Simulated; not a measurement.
# CdSi2Br2, RPBE: a self-consistent calculation at fixed positions

Program: an electronic-structure code (development build), plane waves with its own PAW datasets. The cell is a known structure type with other elements put in, at an estimated volume. It was generated, and needn't be a real material.

## Input

Lengths are in Å, energies in eV and positions fractional. Keys for the starting density, mixing and convergence are left out.

```yaml
crystal:
  lattice:
    - [4.395386, 4.454913, 0.0]
    - [4.395386, -4.454913, 0.0]
    - [0.0, 0.0, -4.255952]
  atoms:
    - { symbol: Cd, position: [0.0, 0.0, 0.0] }
    - { symbol: Si, position: [0.25, 0.75, 0.0] }
    - { symbol: Si, position: [0.75, 0.25, 0.0] }
    - { symbol: Br, position: [0.226, 0.226, 0.5] }
    - { symbol: Br, position: [0.774, 0.774, 0.5] }
kpoints:
  mp_grid: { grid: [3, 3, 4], shift: [0.0, 0.0, 0.0] }
magnetization:
  spin_polarized: false
scf:
  occupations: { method: gaussian, width: 0.0639 }
  lower_state_search: "off"
hamiltonian:
  pseudopotentials: { kind: paw }
  xc: rpbe
basis:
  ecutwfc: 420
```

## Result

- Free energy: -15113.4179 eV per cell, -3022.6836 eV per atom (its zero depends on the PAW datasets)
- Energy extrapolated to zero smearing: -15113.4126 eV per cell
- Valence electrons: 42
- k-points at the start of the run: 12
- Spin: not polarised

Electrons near each atom are the smooth valence density's integral over a sphere (radii in Å: Cd 1.40, Si 1.40, Br 1.40). The spheres may overlap, only waves up to 11 Å⁻¹ are summed, and the values aren't ionic charges.

| Atom | Electrons |
|---|---|
| Cd 1 | 19.18 |
| Si 2 | 2.85 |
| Si 3 | 2.85 |
| Br 4 | 5.97 |
| Br 5 | 5.97 |

Long-wave Fourier components of the smooth valence density, as its integral over the cell times exp(-iG·r), in electrons:

| h k l | d, Å | Re | Im |
|---|---|---|---|
| 0 1 0 | 6.258 | 19.6 | 0.00 |
| 1 0 0 | 6.258 | 19.6 | 0.00 |
| 1 -1 0 | 4.455 | 21.9 | 0.00 |
| 1 1 0 | 4.395 | 11.5 | 0.00 |
| 0 0 1 | 4.256 | 11.0 | 0.00 |
| 0 1 1 | 3.519 | 13.7 | 0.00 |
| 0 1 -1 | 3.519 | 13.7 | 0.00 |
| 1 0 1 | 3.519 | 13.7 | 0.00 |
| 1 0 -1 | 3.519 | 13.7 | 0.00 |
| 0 2 0 | 3.129 | 5.97 | 0.00 |
| 2 0 0 | 3.129 | 5.97 | 0.00 |
| 1 -1 1 | 3.077 | 5.79 | 0.00 |
| 1 -1 -1 | 3.077 | 5.79 | 0.00 |
| 1 1 1 | 3.058 | 21.5 | 0.00 |

This state isn't known to be the ground state.
